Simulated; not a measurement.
# Na2Sb2O6, PBE: a self-consistent calculation at fixed positions

Program: an electronic-structure code (development build), plane waves with its own PAW datasets. The cell is strained, with displaced atoms. It was generated, and needn't be a real material.

## Input

Lengths are in Å, energies in eV and positions fractional. Keys for the starting density, mixing and convergence are left out.

```yaml
crystal:
  lattice:
    - [2.727898, 4.506351, 0.010014]
    - [-2.775369, 4.533758, -0.059111]
    - [0.085074, -3.041764, 5.398462]
  atoms:
    - { symbol: Na, position: [0.62444, 0.626102, 0.902269] }
    - { symbol: Na, position: [0.347239, 0.377979, 0.0851] }
    - { symbol: Sb, position: [0.833783, 0.847026, 0.524736] }
    - { symbol: Sb, position: [0.14798, 0.152177, 0.472366] }
    - { symbol: O, position: [0.833516, 0.034554, 0.279156] }
    - { symbol: O, position: [0.448475, 0.807472, 0.288648] }
    - { symbol: O, position: [0.04329, 0.440853, 0.297079] }
    - { symbol: O, position: [0.201699, 0.952609, 0.71256] }
    - { symbol: O, position: [0.562847, 0.193266, 0.691315] }
    - { symbol: O, position: [0.952137, 0.586212, 0.715289] }
kpoints:
  mp_grid: { grid: [4, 4, 4], shift: [0.0, 0.5, 0.0] }
magnetization:
  spin_polarized: false
scf:
  occupations: { method: fermi_dirac, width: 0.011 }
  lower_state_search: "off"
hamiltonian:
  pseudopotentials: { kind: paw }
  xc: pbe
basis:
  ecutwfc: 420
```

## Result

- Free energy: -19346.5967 eV per cell, -1934.6597 eV per atom (its zero depends on the PAW datasets)
- Energy extrapolated to zero smearing: -19346.5967 eV per cell
- Valence electrons: 84
- k-points at the start of the run: 32
- Spin: not polarised

Electrons near each atom are the smooth valence density's integral over a sphere (radii in Å: Na 1.40, Sb 1.40, O 0.95). The spheres may overlap, only waves up to 11 Å⁻¹ are summed, and the values aren't ionic charges.

| Atom | Electrons |
|---|---|
| Na 1 | 8.40 |
| Na 2 | 8.35 |
| Sb 3 | 13.95 |
| Sb 4 | 13.96 |
| O 5 | 5.81 |
| O 6 | 5.75 |
| O 7 | 5.72 |
| O 8 | 5.72 |
| O 9 | 5.77 |
| O 10 | 5.72 |

Long-wave Fourier components of the smooth valence density, as the integral over the cell of the density times exp(-iG·r), in electrons:

| h k l | d, Å | Re | Im |
|---|---|---|---|
| 0 0 1 | 5.381 | -19.0 | 0.14 |
| 1 0 0 | 4.513 | 7.09 | -0.14 |
| 0 1 0 | 4.498 | 6.49 | 1.42 |
| 1 1 -1 | 4.364 | 7.16 | -0.02 |
| 0 1 -1 | 4.124 | -15.5 | 0.60 |
| 1 0 -1 | 4.020 | -13.7 | 0.28 |
| 1 1 0 | 3.926 | -12.5 | -0.28 |
| 1 0 1 | 3.080 | -22.6 | -2.98 |
| 0 1 1 | 3.027 | -24.1 | -0.11 |
| 1 1 -2 | 3.026 | -24.3 | 0.76 |
| 1 -1 0 | 2.751 | 18.4 | 1.56 |
| 0 1 -2 | 2.699 | 7.52 | -0.69 |
| 0 0 2 | 2.690 | -1.27 | 0.01 |
| 1 2 -1 | 2.654 | 16.0 | 2.20 |

This state isn't known to be the ground state.
